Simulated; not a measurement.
# Tb2Te2O8, r2SCAN: a self-consistent calculation at fixed positions

Program: an electronic-structure code (development build), plane waves with its own PAW datasets. The cell is a known structure type with other elements put in, at an estimated volume. It was generated, and needn't be a real material.

## Input

Lengths are in Å, energies in eV and positions fractional. Keys for the starting density, mixing and convergence are left out.

```yaml
crystal:
  lattice:
    - [-3.75016439, 3.75016439, 3.27926292]
    - [3.75016439, -3.75016439, 3.27926292]
    - [3.75016439, 3.75016439, -3.27926292]
  atoms:
    - { symbol: Tb, position: [0.875, 0.125, 0.75] }
    - { symbol: Tb, position: [0.125, 0.875, 0.25] }
    - { symbol: Te, position: [0.625, 0.375, 0.25] }
    - { symbol: Te, position: [0.375, 0.625, 0.75] }
    - { symbol: O, position: [0.2939, 0.2175, 0.0764] }
    - { symbol: O, position: [0.2175, 0.6411, 0.9236] }
    - { symbol: O, position: [0.6411, 0.2175, 0.4236] }
    - { symbol: O, position: [0.2175, 0.2939, 0.5764] }
    - { symbol: O, position: [0.7061, 0.7825, 0.9236] }
    - { symbol: O, position: [0.7825, 0.7061, 0.4236] }
    - { symbol: O, position: [0.3589, 0.7825, 0.5764] }
    - { symbol: O, position: [0.7825, 0.3589, 0.0764] }
kpoints:
  mp_grid: { grid: [4, 4, 4], shift: [0.5, 0.5, 0.5] }
magnetization:
  spin_polarized: false
scf:
  occupations: { method: gaussian, width: 0.1433 }
  lower_state_search: standard
hamiltonian:
  pseudopotentials: { kind: paw }
  xc: r2scan
basis:
  ecutwfc: 500
```

## Result

- Free energy: -38436.1218 eV per cell, -3203.0102 eV per atom (its zero depends on the PAW datasets)
- Energy extrapolated to zero smearing: -38436.0047 eV per cell
- Valence electrons: 118
- k-points at the start of the run: 32 (the crystal's symmetry wasn't imposed)
- Spin: not polarised

Electrons near each atom are the smooth valence density's integral over a sphere (radii in Å: Tb 1.40, Te 1.40, O 0.95). The spheres may overlap, only waves up to 11 Å⁻¹ are summed, and the values aren't ionic charges.

| Atom | Electrons |
|---|---|
| Tb 1 | 16.73 |
| Tb 2 | 16.73 |
| Te 3 | 17.53 |
| Te 4 | 17.53 |
| O 5 | 5.97 |
| O 6 | 5.97 |
| O 7 | 5.97 |
| O 8 | 5.97 |
| O 9 | 5.97 |
| O 10 | 5.97 |
| O 11 | 5.97 |
| O 12 | 5.97 |

Long-wave Fourier components of the smooth valence density, as its integral over the cell times exp(-iG·r), in electrons:

| h k l | d, Å | Re | Im |
|---|---|---|---|
| 1 0 -1 | 4.937 | -1.45 | 0.00 |
| 0 1 0 | 4.937 | -1.45 | 0.00 |
| 0 1 -1 | 4.937 | 1.44 | 0.00 |
| 1 0 0 | 4.937 | -1.46 | 0.00 |
| 1 -1 -1 | 3.750 | 56.9 | 0.00 |
| 1 -1 1 | 3.750 | -56.9 | 0.00 |
| 0 1 1 | 2.986 | -6.73 | 0.00 |
| 0 1 -2 | 2.986 | 6.74 | 0.00 |
| 1 0 1 | 2.986 | 6.71 | 0.00 |
| 1 0 -2 | 2.986 | 6.72 | 0.00 |
| 1 -2 0 | 2.986 | 6.72 | 0.00 |
| 1 -2 1 | 2.986 | 6.74 | 0.00 |
| 2 -1 0 | 2.986 | 6.71 | 0.00 |
| 2 -1 -1 | 2.986 | -6.73 | 0.00 |

This state isn't known to be the ground state.
